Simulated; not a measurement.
# AlF6Rb2Ca, PBE: a self-consistent calculation at fixed positions

Program: an electronic-structure code (development build), plane waves with its own PAW datasets. The cell is a known structure type with other elements put in, at an estimated volume. It was generated, and needn't be a real material.

## Input

Lengths are in Å, energies in eV and positions fractional. Keys for the starting density, mixing and convergence are left out.

```yaml
crystal:
  lattice:
    - [0.0, 4.441621, 4.441621]
    - [4.441621, 0.0, 4.441621]
    - [4.441621, 4.441621, 0.0]
  atoms:
    - { symbol: Al, position: [0.0, 0.0, 0.0] }
    - { symbol: F, position: [0.7843, 0.2157, 0.2157] }
    - { symbol: F, position: [0.2157, 0.7843, 0.2157] }
    - { symbol: F, position: [0.2157, 0.7843, 0.7843] }
    - { symbol: F, position: [0.7843, 0.2157, 0.7843] }
    - { symbol: F, position: [0.2157, 0.2157, 0.7843] }
    - { symbol: F, position: [0.7843, 0.7843, 0.2157] }
    - { symbol: Rb, position: [0.25, 0.25, 0.25] }
    - { symbol: Rb, position: [0.75, 0.75, 0.75] }
    - { symbol: Ca, position: [0.5, 0.5, 0.5] }
kpoints:
  mp_grid: { grid: [4, 4, 4], shift: [0.0, 0.0, 0.0] }
magnetization:
  spin_polarized: false
scf:
  occupations: { method: fermi_dirac, width: 0.0821 }
  lower_state_search: "off"
hamiltonian:
  pseudopotentials: { kind: paw }
  xc: pbe
basis:
  ecutwfc: 420
```

## Result

- Free energy: -13752.5526 eV per cell, -1375.2553 eV per atom (its zero depends on the PAW datasets)
- Energy extrapolated to zero smearing: -13752.5191 eV per cell
- Valence electrons: 73
- k-points at the start of the run: 8
- Spin: not polarised

Electrons near each atom are the smooth valence density's integral over a sphere (radii in Å: Al 1.40, F 0.96, Rb 1.40, Ca 1.40). The spheres may overlap, only waves up to 11 Å⁻¹ are summed, and the values aren't ionic charges.

| Atom | Electrons |
|---|---|
| Al 1 | 3.27 |
| F 2 | 6.71 |
| F 3 | 6.71 |
| F 4 | 6.71 |
| F 5 | 6.71 |
| F 6 | 6.71 |
| F 7 | 6.71 |
| Rb 8 | 7.46 |
| Rb 9 | 7.46 |
| Ca 10 | 8.34 |

Long-wave Fourier components of the smooth valence density, as its integral over the cell times exp(-iG·r), in electrons:

| h k l | d, Å | Re | Im |
|---|---|---|---|
| 0 0 1 | 5.129 | 2.20 | 0.00 |
| 0 1 0 | 5.129 | 2.20 | 0.00 |
| 1 0 0 | 5.129 | 2.20 | 0.00 |
| 1 1 1 | 5.129 | 2.20 | 0.00 |
| 0 1 1 | 4.442 | 10.1 | 0.00 |
| 1 0 1 | 4.442 | 10.1 | 0.00 |
| 1 1 0 | 4.442 | 10.1 | 0.00 |
| 0 1 -1 | 3.141 | 5.80 | 0.00 |
| 1 0 -1 | 3.141 | 5.80 | 0.00 |
| 1 1 2 | 3.141 | 5.80 | 0.00 |
| 1 2 1 | 3.141 | 5.80 | 0.00 |
| 1 -1 0 | 3.141 | 5.80 | 0.00 |
| 2 1 1 | 3.141 | 5.80 | 0.00 |
| 0 1 2 | 2.678 | -6.72 | 0.00 |

This state isn't known to be the ground state.
